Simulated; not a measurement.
# InKRb2F6, PBEsol: a self-consistent calculation at fixed positions

Program: an electronic-structure code (development build), plane waves with its own PAW datasets. The cell is strained, with displaced atoms. It was generated, and needn't be a real material.

## Input

Lengths are in Å, energies in eV and positions fractional. Keys for the starting density, mixing and convergence are left out.

```yaml
crystal:
  lattice:
    - [-0.020503, 4.636702, 4.661176]
    - [4.690565, -0.038499, 4.679173]
    - [4.71497, 4.679103, -0.062904]
  atoms:
    - { symbol: In, position: [0.002388, 0.993087, 0.992301] }
    - { symbol: K, position: [0.512462, 0.497045, 0.494732] }
    - { symbol: Rb, position: [0.239897, 0.241774, 0.26108] }
    - { symbol: Rb, position: [0.741787, 0.743959, 0.759471] }
    - { symbol: F, position: [0.237013, 0.235736, 0.765198] }
    - { symbol: F, position: [0.772228, 0.764913, 0.235559] }
    - { symbol: F, position: [0.769931, 0.212949, 0.235803] }
    - { symbol: F, position: [0.24005, 0.772225, 0.757996] }
    - { symbol: F, position: [0.218077, 0.776331, 0.235539] }
    - { symbol: F, position: [0.761203, 0.225763, 0.786048] }
kpoints:
  mp_grid: { grid: [4, 4, 4], shift: [0.5, 0.0, 0.5] }
magnetization:
  spin_polarized: false
scf:
  occupations: { method: gaussian, width: 0.022 }
  lower_state_search: "off"
hamiltonian:
  pseudopotentials: { kind: paw }
  xc: pbesol
basis:
  ecutwfc: 420
```

## Result

- Free energy: -18288.1062 eV per cell, -1828.8106 eV per atom (its zero depends on the PAW datasets)
- Energy extrapolated to zero smearing: -18288.1062 eV per cell
- Valence electrons: 82
- k-points at the start of the run: 32
- Spin: not polarised

Electrons near each atom are the smooth valence density's integral over a sphere (radii in Å: In 1.40, K 1.40, Rb 1.40, F 0.96). The spheres may overlap, only waves up to 11 Å⁻¹ are summed, and the values aren't ionic charges.

| Atom | Electrons |
|---|---|
| In 1 | 11.44 |
| K 2 | 7.91 |
| Rb 3 | 7.42 |
| Rb 4 | 7.42 |
| F 5 | 6.65 |
| F 6 | 6.67 |
| F 7 | 6.66 |
| F 8 | 6.66 |
| F 9 | 6.66 |
| F 10 | 6.67 |

Long-wave Fourier components of the smooth valence density, as its integral over the cell times exp(-iG·r), in electrons:

| h k l | d, Å | Re | Im |
|---|---|---|---|
| 0 0 1 | 5.474 | 7.38 | 0.11 |
| 0 1 0 | 5.436 | 9.07 | 0.40 |
| 1 0 0 | 5.408 | 7.78 | 0.44 |
| 1 1 1 | 5.377 | 8.43 | 0.94 |
| 0 1 1 | 4.713 | 17.5 | -0.37 |
| 1 1 0 | 4.701 | 17.4 | -0.05 |
| 1 0 1 | 4.677 | 17.7 | -0.43 |
| 0 1 -1 | 3.344 | 12.1 | 0.54 |
| 1 0 -1 | 3.344 | 11.6 | 2.46 |
| 1 1 2 | 3.321 | 12.1 | 0.62 |
| 1 -1 0 | 3.318 | 12.3 | -1.13 |
| 1 2 1 | 3.312 | 12.2 | 1.03 |
| 2 1 1 | 3.287 | 11.8 | 0.92 |
| 1 1 -1 | 2.855 | 1.04 | 0.67 |

This state isn't known to be the ground state.
